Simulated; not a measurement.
# F12Pd2Ag2, PBE +U: a self-consistent calculation at fixed positions

Program: an electronic-structure code (development build), plane waves with its own PAW datasets. The cell is a crystal's, with a point defect. It was generated, and needn't be a real material.

## Input

Lengths are in Å, energies in eV and positions fractional. Keys for the starting density, mixing and convergence are left out.

```yaml
crystal:
  lattice:
    - [5.288458, 0.00112, 0.078726]
    - [2.540065, 4.499583, 0.036891]
    - [-2.235262, -1.319382, 9.834449]
  atoms:
    - { symbol: F, position: [0.072888, 0.34677, 0.144971] }
    - { symbol: Pd, position: [0.950715, 0.634404, 0.869969], spin: 1.0 }
    - { symbol: F, position: [0.550423, 0.006204, 0.361211] }
    - { symbol: F, position: [0.455435, 0.992369, 0.634025] }
    - { symbol: Ag, position: [0.504223, 0.48462, 0.515433] }
    - { symbol: F, position: [0.150691, 0.773576, 0.369287] }
    - { symbol: F, position: [0.890717, 0.240737, 0.639602] }
    - { symbol: Ag, position: [0.996553, 0.01349, 0.99973] }
    - { symbol: F, position: [0.804217, 0.438001, 0.360098] }
    - { symbol: F, position: [0.204479, 0.562612, 0.636151] }
    - { symbol: F, position: [0.72647, 0.980617, 0.134895] }
    - { symbol: F, position: [0.271557, 0.014612, 0.872918] }
    - { symbol: F, position: [0.453922, 0.649725, 0.136722] }
    - { symbol: F, position: [0.537447, 0.340986, 0.862618] }
    - { symbol: Pd, position: [0.787129, 0.709707, 0.2598], spin: 1.0 }
    - { symbol: F, position: [0.238165, 0.288577, 0.754301] }
kpoints:
  mp_grid: { grid: [4, 4, 2], shift: [0.0, 0.0, 0.0] }
magnetization:
  spin_polarized: true
scf:
  occupations: { method: methfessel_paxton, width: 0.0595 }
hamiltonian:
  pseudopotentials: { kind: paw }
  xc: pbe
  hubbard:
    sites: [{ species: Pd, l: d, u_eff: 3.43 }]
    projectors: all-electron-ortho-atomic
basis:
  ecutwfc: 420
```

## Result

- Free energy: -38799.2220 eV per cell, -2424.9514 eV per atom (its zero depends on the PAW datasets)
- Energy extrapolated to zero smearing: -38799.2221 eV per cell
- Valence electrons: 158
- k-points at the start of the run: 20
- Spin: collinear
- Total spin moment of the cell: about 0.0 μB

Electrons near each atom are the smooth valence density's integral over a sphere (radii in Å: F 0.96, Pd 1.40, Ag 1.40). The spheres may overlap, only waves up to 11 Å⁻¹ are summed, and the values aren't ionic charges. The spin moments are the program's own, from other spheres that don't overlap.

| Atom | Electrons | Spin moment, μB |
|---|---|---|
| F 1 | 6.64 | 0.08 |
| Pd 2 | 17.01 | 0.82 |
| F 3 | 6.79 | 0.00 |
| F 4 | 6.45 | -0.53 |
| Ag 5 | 17.75 | 0.20 |
| F 6 | 6.56 | 0.05 |
| F 7 | 6.53 | 0.07 |
| Ag 8 | 18.06 | 0.28 |
| F 9 | 6.67 | 0.04 |
| F 10 | 6.54 | -0.19 |
| F 11 | 6.65 | 0.03 |
| F 12 | 6.55 | -0.04 |
| F 13 | 6.57 | -0.01 |
| F 14 | 6.49 | -0.41 |
| Pd 15 | 18.09 | 0.02 |
| F 16 | 6.47 | -0.59 |

Long-wave Fourier components of the smooth valence density, as its integral over the cell times exp(-iG·r), in electrons:

| h k l | d, Å | Re | Im |
|---|---|---|---|
| 0 0 1 | 9.866 | 6.45 | -1.60 |
| 0 0 2 | 4.933 | -0.40 | 7.75 |
| 1 0 0 | 4.573 | 9.72 | 8.72 |
| 0 1 0 | 4.459 | -10.3 | 10.6 |
| 1 1 -1 | 4.420 | 0.84 | -2.40 |
| 1 1 0 | 4.378 | -1.77 | 3.97 |
| 1 0 -1 | 4.349 | 7.51 | -1.45 |
| 0 1 -1 | 4.282 | 2.18 | 6.77 |
| 1 0 1 | 3.974 | 57.0 | 2.66 |
| 0 1 1 | 3.875 | 43.6 | -0.74 |
| 1 1 -2 | 3.759 | 52.6 | 9.85 |
| 1 1 1 | 3.684 | -12.3 | 6.07 |
| 1 0 -2 | 3.570 | 1.65 | -16.5 |
| 0 1 -2 | 3.551 | 17.9 | -5.72 |

This state isn't known to be the ground state.
